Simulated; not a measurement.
# Ru6Zr5Si6, r2SCAN: a self-consistent calculation at fixed positions

Program: an electronic-structure code (development build), plane waves with its own PAW datasets. The cell is a crystal's, with a point defect. It was generated, and needn't be a real material.

## Input

Lengths are in Å, energies in eV and positions fractional. Keys for the starting density, mixing and convergence are left out.

```yaml
crystal:
  lattice:
    - [3.270302, 5.639195, -0.10467]
    - [-3.314607, 5.664775, -0.007465]
    - [-0.106797, -0.07113, 7.34633]
  atoms:
    - { symbol: Ru, position: [0.253044, 0.752319, 0.998264] }
    - { symbol: Ru, position: [0.223502, 0.77799, 0.488152] }
    - { symbol: Ru, position: [0.75116, 0.000228, 0.028995] }
    - { symbol: Ru, position: [0.753954, 0.005491, 0.495819] }
    - { symbol: Ru, position: [0.019084, 0.253862, 0.994279] }
    - { symbol: Ru, position: [0.992769, 0.254769, 0.50502] }
    - { symbol: Zr, position: [0.571809, 0.419869, 0.245213] }
    - { symbol: Zr, position: [0.579578, 0.445093, 0.75064] }
    - { symbol: Zr, position: [0.407984, 0.979858, 0.765597] }
    - { symbol: Zr, position: [0.008857, 0.599809, 0.244161] }
    - { symbol: Zr, position: [0.019678, 0.561434, 0.773134] }
    - { symbol: Si, position: [0.011942, 0.980352, 0.248162] }
    - { symbol: Si, position: [0.975388, 0.014159, 0.740413] }
    - { symbol: Si, position: [0.321329, 0.329342, 0.008451] }
    - { symbol: Si, position: [0.335355, 0.353469, 0.516091] }
    - { symbol: Si, position: [0.670813, 0.670325, 0.983369] }
    - { symbol: Si, position: [0.681687, 0.66624, 0.492134] }
kpoints:
  mp_grid: { grid: [3, 3, 3], shift: [0.5, 0.0, 0.5] }
magnetization:
  spin_polarized: false
scf:
  occupations: { method: fermi_dirac, width: 0.0127 }
  lower_state_search: "off"
hamiltonian:
  pseudopotentials: { kind: paw }
  xc: r2scan
basis:
  ecutwfc: 500
```

## Result

- Free energy: -60163.7953 eV per cell, -3539.0468 eV per atom (its zero depends on the PAW datasets)
- Energy extrapolated to zero smearing: -60163.7919 eV per cell
- Valence electrons: 180
- k-points at the start of the run: 14
- Spin: not polarised

Electrons near each atom are the smooth valence density's integral over a sphere (radii in Å: Ru 1.40, Zr 1.40, Si 1.40). The spheres may overlap, only waves up to 11 Å⁻¹ are summed, and the values aren't ionic charges.

| Atom | Electrons |
|---|---|
| Ru 1 | 15.47 |
| Ru 2 | 15.55 |
| Ru 3 | 15.41 |
| Ru 4 | 15.43 |
| Ru 5 | 15.51 |
| Ru 6 | 15.40 |
| Zr 7 | 10.13 |
| Zr 8 | 10.25 |
| Zr 9 | 10.22 |
| Zr 10 | 10.28 |
| Zr 11 | 10.33 |
| Si 12 | 4.39 |
| Si 13 | 4.09 |
| Si 14 | 4.10 |
| Si 15 | 3.76 |
| Si 16 | 4.04 |
| Si 17 | 3.73 |

Long-wave Fourier components of the smooth valence density, as its integral over the cell times exp(-iG·r), in electrons:

| h k l | d, Å | Re | Im |
|---|---|---|---|
| 0 0 1 | 7.343 | 2.90 | 7.67 |
| 0 1 0 | 5.709 | 4.60 | 2.20 |
| 1 0 0 | 5.668 | 24.2 | 1.25 |
| 1 1 0 | 5.651 | 22.3 | 3.62 |
| 1 0 -1 | 4.565 | -8.29 | 3.30 |
| 0 1 1 | 4.541 | -1.16 | 4.95 |
| 1 1 -1 | 4.522 | -16.9 | 7.84 |
| 0 1 -1 | 4.473 | -4.39 | -2.67 |
| 1 1 1 | 4.436 | 7.04 | -8.56 |
| 1 0 1 | 4.412 | 3.86 | -9.60 |
| 0 0 2 | 3.671 | 34.6 | 0.96 |
| 1 -1 0 | 3.291 | -21.6 | 20.2 |
| 1 2 0 | 3.281 | -19.7 | 22.4 |
| 2 1 0 | 3.258 | -32.9 | -19.0 |

This state isn't known to be the ground state.
